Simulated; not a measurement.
# NaGdS2, PBE: a self-consistent calculation at fixed positions

Program: an electronic-structure code (development build), plane waves with its own PAW datasets. The cell matches entry 4004089 of the Crystallography Open Database, at 0.982 times its volume per atom.

## Input

Lengths are in Å, energies in eV and positions fractional. Keys for the starting density, mixing and convergence are left out.

```yaml
crystal:
  lattice:
    - [3.988898, 0.0, 0.0]
    - [-1.994449, 3.454491, 0.0]
    - [-1.994449, 1.151494, 6.598963]
  atoms:
    - { symbol: Na, position: [0.0, 0.0, 0.0] }
    - { symbol: Gd, position: [0.5, 0.5, 0.5] }
    - { symbol: S, position: [0.24472, 0.75528, 0.73416] }
    - { symbol: S, position: [0.75528, 0.24472, 0.26584] }
kpoints:
  mp_grid: { grid: [5, 5, 3], shift: [0.5, 0.5, 0.5] }
magnetization:
  spin_polarized: false
scf:
  occupations: { method: fermi_dirac }
  lower_state_search: "off"
hamiltonian:
  pseudopotentials: { kind: paw }
  xc: pbe
basis:
  ecutwfc: 420
```

## Result

- Free energy: -12622.7139 eV per cell, -3155.6785 eV per atom (its zero depends on the PAW datasets)
- Energy extrapolated to zero smearing: -12622.3053 eV per cell
- Valence electrons: 39
- k-points at the start of the run: 24
- Spin: not polarised

Electrons near each atom are the smooth valence density's integral over a sphere (radii in Å: Na 1.40, Gd 1.40, S 1.32). The spheres may overlap, only waves up to 11 Å⁻¹ are summed, and the values aren't ionic charges.

| Atom | Electrons |
|---|---|
| Na 1 | 8.28 |
| Gd 2 | 15.82 |
| S 3 | 5.36 |
| S 4 | 5.36 |

Long-wave Fourier components of the smooth valence density, as its integral over the cell times exp(-iG·r), in electrons:

| h k l | d, Å | Re | Im |
|---|---|---|---|
| 0 0 1 | 6.599 | -8.45 | 0.00 |
| 1 0 0 | 3.403 | -4.35 | 0.00 |
| 0 1 0 | 3.403 | -4.35 | 0.00 |
| 1 -1 -1 | 3.403 | -4.35 | 0.00 |
| 0 0 2 | 3.300 | 12.1 | 0.00 |
| 1 -1 0 | 3.262 | 12.0 | 0.00 |
| 0 1 1 | 3.262 | 12.0 | 0.00 |
| 1 0 -1 | 3.262 | 12.0 | 0.00 |
| 0 1 -1 | 2.833 | 21.3 | 0.00 |
| 1 0 1 | 2.833 | 21.3 | 0.00 |
| 1 -1 -2 | 2.833 | 21.3 | 0.00 |
| 1 0 -2 | 2.603 | -2.25 | 0.00 |
| 1 -1 1 | 2.603 | -2.25 | 0.00 |
| 0 1 2 | 2.603 | -2.25 | 0.00 |

This state isn't known to be the ground state.
